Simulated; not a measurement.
# PrAl3, PBE: a self-consistent calculation at fixed positions

Program: an electronic-structure code (development build), plane waves with its own PAW datasets. The cell is a known structure type with other elements put in, then strained and with its atoms displaced. It was generated, and needn't be a real material.

## Input

Lengths are in Å, energies in eV and positions fractional. Keys for the starting density, mixing and convergence are left out.

```yaml
crystal:
  lattice:
    - [4.073804, 0.012374, -0.000162]
    - [0.012374, 4.078535, -0.013458]
    - [-0.000162, -0.013458, 4.106786]
  atoms:
    - { symbol: Pr, position: [0.984044, 0.998182, 0.015182] }
    - { symbol: Al, position: [0.010974, 0.483821, 0.501755] }
    - { symbol: Al, position: [0.495306, 0.009419, 0.526147] }
    - { symbol: Al, position: [0.487366, 0.491115, 0.041819] }
kpoints:
  mp_grid: { grid: [5, 5, 5], shift: [0.5, 0.5, 0.5] }
magnetization:
  spin_polarized: false
scf:
  occupations: { method: fermi_dirac }
  lower_state_search: "off"
hamiltonian:
  pseudopotentials: { kind: paw }
  xc: pbe
basis:
  ecutwfc: 420
```

## Result

- Free energy: -8547.5575 eV per cell, -2136.8894 eV per atom (its zero depends on the PAW datasets)
- Energy extrapolated to zero smearing: -8547.4028 eV per cell
- Valence electrons: 22
- k-points at the start of the run: 63
- Spin: not polarised

Electrons near each atom are the smooth valence density's integral over a sphere (radii in Å: Pr 1.40, Al 1.40). The spheres may overlap, only waves up to 11 Å⁻¹ are summed, and the values aren't ionic charges.

| Atom | Electrons |
|---|---|
| Pr 1 | 10.84 |
| Al 2 | 2.32 |
| Al 3 | 2.31 |
| Al 4 | 2.32 |

Long-wave Fourier components of the smooth valence density, as its integral over the cell times exp(-iG·r), in electrons:

| h k l | d, Å | Re | Im |
|---|---|---|---|
| 0 0 1 | 4.107 | 6.78 | -0.90 |
| 0 1 0 | 4.078 | 6.81 | -0.20 |
| 1 0 0 | 4.074 | 6.76 | 0.58 |
| 0 1 -1 | 2.903 | 4.78 | 0.41 |
| 1 0 -1 | 2.892 | 4.68 | 0.98 |
| 1 0 1 | 2.892 | 4.76 | 0.07 |
| 1 1 0 | 2.891 | 4.72 | 0.64 |
| 0 1 1 | 2.884 | 4.74 | -0.19 |
| 1 -1 0 | 2.873 | 4.70 | 0.51 |
| 1 1 -1 | 2.369 | 3.60 | 0.76 |
| 1 -1 1 | 2.360 | 3.62 | -0.04 |
| 1 1 1 | 2.359 | 3.62 | 0.05 |
| 1 -1 -1 | 2.349 | 3.50 | 0.64 |
| 0 0 2 | 2.053 | 2.11 | -0.39 |

This state isn't known to be the ground state.
